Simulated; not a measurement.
# Tl6I2As2, PBE: a self-consistent calculation at fixed positions

Program: an electronic-structure code (development build), plane waves with its own PAW datasets. The cell is a known structure type with other elements put in, at an estimated volume. It was generated, and needn't be a real material.

## Input

Lengths are in Å, energies in eV and positions fractional. Keys for the starting density, mixing and convergence are left out.

```yaml
crystal:
  lattice:
    - [3.644398, 6.312282, 0.0]
    - [-3.644398, 6.312282, 0.0]
    - [0.0, 0.0, 6.486348]
  atoms:
    - { symbol: Tl, position: [0.16078, 0.16078, 0.25] }
    - { symbol: Tl, position: [0.83922, 0.32156, 0.75] }
    - { symbol: Tl, position: [0.67844, 0.16078, 0.25] }
    - { symbol: Tl, position: [0.83922, 0.83922, 0.75] }
    - { symbol: Tl, position: [0.16078, 0.67844, 0.25] }
    - { symbol: Tl, position: [0.32156, 0.83922, 0.75] }
    - { symbol: I, position: [0.66667, 0.66666, 0.25] }
    - { symbol: I, position: [0.33333, 0.33334, 0.75] }
    - { symbol: As, position: [0.0, 0.0, 0.0] }
    - { symbol: As, position: [0.0, 0.0, 0.5] }
kpoints:
  mp_grid: { grid: [3, 3, 3], shift: [0.0, 0.0, 0.0] }
magnetization:
  spin_polarized: false
scf:
  occupations: { method: methfessel_paxton, width: 0.2543 }
  lower_state_search: "off"
hamiltonian:
  pseudopotentials: { kind: paw }
  xc: pbe
basis:
  ecutwfc: 420
```

## Result

- Free energy: -93400.4314 eV per cell, -9340.0431 eV per atom (its zero depends on the PAW datasets)
- Energy extrapolated to zero smearing: -93400.4219 eV per cell
- Valence electrons: 142
- k-points at the start of the run: 6
- Spin: not polarised

Electrons near each atom are the smooth valence density's integral over a sphere (radii in Å: Tl 1.40, I 1.40, As 1.40). The spheres may overlap, only waves up to 11 Å⁻¹ are summed, and the values aren't ionic charges.

| Atom | Electrons |
|---|---|
| Tl 1 | 11.36 |
| Tl 2 | 11.36 |
| Tl 3 | 11.36 |
| Tl 4 | 11.36 |
| Tl 5 | 11.36 |
| Tl 6 | 11.36 |
| I 7 | 15.04 |
| I 8 | 15.04 |
| As 9 | 14.49 |
| As 10 | 14.49 |

Long-wave Fourier components of the smooth valence density, as its integral over the cell times exp(-iG·r), in electrons:

| h k l | d, Å | Re | Im |
|---|---|---|---|
| 1 0 0 | 6.312 | 25.9 | 0.00 |
| 0 1 0 | 6.312 | 25.9 | 0.00 |
| 1 1 0 | 6.312 | 25.9 | 0.00 |
| 0 1 1 | 4.524 | 7.70 | 0.00 |
| 0 1 -1 | 4.524 | -7.70 | 0.00 |
| 1 0 1 | 4.524 | 7.70 | 0.00 |
| 1 0 -1 | 4.524 | -7.70 | 0.00 |
| 1 1 1 | 4.524 | -7.70 | 0.00 |
| 1 1 -1 | 4.524 | 7.70 | 0.00 |
| 1 -1 0 | 3.644 | 30.0 | 0.00 |
| 2 1 0 | 3.644 | 30.0 | 0.00 |
| 1 2 0 | 3.644 | 30.0 | 0.00 |
| 0 0 2 | 3.243 | -45.1 | 0.00 |
| 2 0 0 | 3.156 | -11.4 | 0.00 |

This state isn't known to be the ground state.
